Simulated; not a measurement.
# Ba2Ni2F8, PBE with spin-orbit coupling: a self-consistent calculation at fixed positions

Program: an electronic-structure code (development build), plane waves with its own PAW datasets. The cell matches entry 4103705 of the Crystallography Open Database, at 0.990 times its volume per atom.

## Input

Lengths are in Å, energies in eV and positions fractional. Keys for the starting density, mixing and convergence are left out.

```yaml
crystal:
  lattice:
    - [4.144621, 0.0, 0.0]
    - [2.072311, -7.220775, 0.0]
    - [0.0, 0.0, -5.787582]
  atoms:
    - { symbol: Ba, position: [0.14581, 0.70838, 0.24417] }
    - { symbol: Ba, position: [0.85419, 0.29162, 0.74417] }
    - { symbol: Ni, position: [0.41216, 0.17568, 0.2805] }
    - { symbol: Ni, position: [0.58784, 0.82432, 0.7805] }
    - { symbol: F, position: [0.302, 0.396, 0.4826] }
    - { symbol: F, position: [0.698, 0.604, 0.9826] }
    - { symbol: F, position: [0.3329, 0.3342, 0.0107] }
    - { symbol: F, position: [0.6671, 0.6658, 0.5107] }
    - { symbol: F, position: [0.5243, 0.9514, 0.0939] }
    - { symbol: F, position: [0.4757, 0.0486, 0.5939] }
    - { symbol: F, position: [0.9202, 0.1596, 0.2853] }
    - { symbol: F, position: [0.0798, 0.8404, 0.7853] }
kpoints:
  mp_grid: { grid: [5, 3, 3], shift: [0.5, 0.0, 0.0] }
magnetization:
  noncollinear: true
  spin_orbit: true
scf:
  occupations: { method: gaussian, width: 0.0814 }
hamiltonian:
  pseudopotentials: { kind: paw_fr }
  xc: pbe
total_charge: 1
basis:
  ecutwfc: 420
```

## Result

- Free energy: -30072.6527 eV per cell, -2506.0544 eV per atom (its zero depends on the PAW datasets)
- Energy extrapolated to zero smearing: -30072.6336 eV per cell
- Valence electrons: 111
- k-points at the start of the run: 16
- Spin: spinor wavefunctions, with every site's spin moment under 0.01 μB

Electrons near each atom are the smooth valence density's integral over a sphere (radii in Å: Ba 1.40, Ni 1.38, F 0.96). The spheres may overlap, only waves up to 11 Å⁻¹ are summed, and the values aren't ionic charges.

| Atom | Electrons |
|---|---|
| Ba 1 | 7.31 |
| Ba 2 | 7.31 |
| Ni 3 | 17.64 |
| Ni 4 | 17.64 |
| F 5 | 6.68 |
| F 6 | 6.68 |
| F 7 | 6.69 |
| F 8 | 6.69 |
| F 9 | 6.67 |
| F 10 | 6.67 |
| F 11 | 6.64 |
| F 12 | 6.64 |

Long-wave Fourier components of the smooth valence density, as its integral over the cell times exp(-iG·r), in electrons:

| h k l | d, Å | Re | Im |
|---|---|---|---|
| 0 1 0 | 7.221 | 13.5 | 0.00 |
| 0 1 1 | 4.516 | -25.5 | 7.90 |
| 0 1 -1 | 4.516 | 25.5 | 7.90 |
| 1 0 0 | 3.984 | -30.4 | 0.00 |
| 1 1 0 | 3.984 | -30.4 | 0.00 |
| 0 2 0 | 3.610 | -23.2 | 0.00 |
| 1 0 1 | 3.281 | -16.2 | 3.63 |
| 1 0 -1 | 3.281 | 16.2 | 3.63 |
| 1 1 1 | 3.281 | 16.2 | -3.63 |
| 1 1 -1 | 3.281 | -16.2 | -3.63 |
| 1 -1 0 | 3.141 | 6.71 | 0.00 |
| 1 2 0 | 3.141 | 6.71 | 0.00 |
| 0 2 1 | 3.063 | -29.3 | 10.5 |
| 0 2 -1 | 3.063 | 29.3 | 10.5 |

A later search on this cell and these settings reached a state 60 meV per atom lower, so the state above isn't the ground state.
